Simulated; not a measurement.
# LuO6MnBa2, PBE with spin-orbit coupling: a self-consistent calculation at fixed positions

Program: an electronic-structure code (development build), plane waves with its own PAW datasets. The cell is a known structure type with other elements put in, at an estimated volume. It was generated, and needn't be a real material.

## Input

Lengths are in Å, energies in eV and positions fractional. Keys for the starting density, mixing and convergence are left out.

```yaml
crystal:
  lattice:
    - [0.0, 5.924356, 0.0]
    - [5.924356, 0.0, 0.0]
    - [2.962178, 2.962178, -4.207303]
  atoms:
    - { symbol: Lu, position: [0.5, 0.5, 0.0] }
    - { symbol: O, position: [0.269, 0.269, 0.462] }
    - { symbol: O, position: [0.731, 0.731, 0.538] }
    - { symbol: Mn, position: [0.0, 0.0, 0.0] }
    - { symbol: O, position: [0.3, 0.242, 0.0] }
    - { symbol: O, position: [0.242, 0.7, 0.0] }
    - { symbol: O, position: [0.7, 0.758, 0.0] }
    - { symbol: O, position: [0.758, 0.3, 0.0] }
    - { symbol: Ba, position: [0.75, 0.25, 0.5] }
    - { symbol: Ba, position: [0.25, 0.75, 0.5] }
kpoints:
  mp_grid: { grid: [4, 4, 4], shift: [0.0, 0.0, 0.5] }
magnetization:
  noncollinear: true
  spin_orbit: true
scf:
  occupations: { method: fermi_dirac, width: 0.013 }
hamiltonian:
  pseudopotentials: { kind: paw_fr }
  xc: pbe
basis:
  ecutwfc: 420
```

## Result

- Free energy: -33964.8098 eV per cell, -3396.4810 eV per atom (its zero depends on the PAW datasets)
- Energy extrapolated to zero smearing: -33964.8041 eV per cell
- Valence electrons: 96
- k-points at the start of the run: 64 (the crystal's symmetry wasn't imposed)
- Spin: spinor wavefunctions, with every site's spin moment under 0.01 μB

Electrons near each atom are the smooth valence density's integral over a sphere (radii in Å: Lu 1.40, O 0.95, Mn 1.40, Ba 1.40). The spheres may overlap, only waves up to 11 Å⁻¹ are summed, and the values aren't ionic charges.

| Atom | Electrons |
|---|---|
| Lu 1 | 24.66 |
| O 2 | 5.62 |
| O 3 | 5.62 |
| Mn 4 | 13.91 |
| O 5 | 5.63 |
| O 6 | 5.63 |
| O 7 | 5.63 |
| O 8 | 5.63 |
| Ba 9 | 7.36 |
| Ba 10 | 7.36 |

Long-wave Fourier components of the smooth valence density, as its integral over the cell times exp(-iG·r), in electrons:

| h k l | d, Å | Re | Im |
|---|---|---|---|
| 0 1 0 | 4.844 | -12.6 | 0.00 |
| 0 1 1 | 4.844 | -12.6 | 0.00 |
| 1 0 0 | 4.844 | -12.6 | 0.00 |
| 1 0 1 | 4.844 | -12.6 | 0.00 |
| 0 0 1 | 4.207 | 31.9 | 0.00 |
| 1 1 1 | 4.189 | 31.3 | 0.00 |
| 1 -1 0 | 4.189 | 31.3 | 0.00 |
| 1 1 0 | 2.969 | 25.0 | 0.00 |
| 1 -1 1 | 2.969 | 25.0 | 0.00 |
| 1 -1 -1 | 2.969 | 25.0 | 0.00 |
| 1 1 2 | 2.969 | 25.0 | 0.00 |
| 0 2 1 | 2.962 | 26.8 | 0.00 |
| 2 0 1 | 2.962 | 26.8 | 0.00 |
| 0 1 -1 | 2.535 | -5.52 | 0.00 |

A later search on this cell and these settings reached a state 170 meV per atom lower, so the state above isn't the ground state.
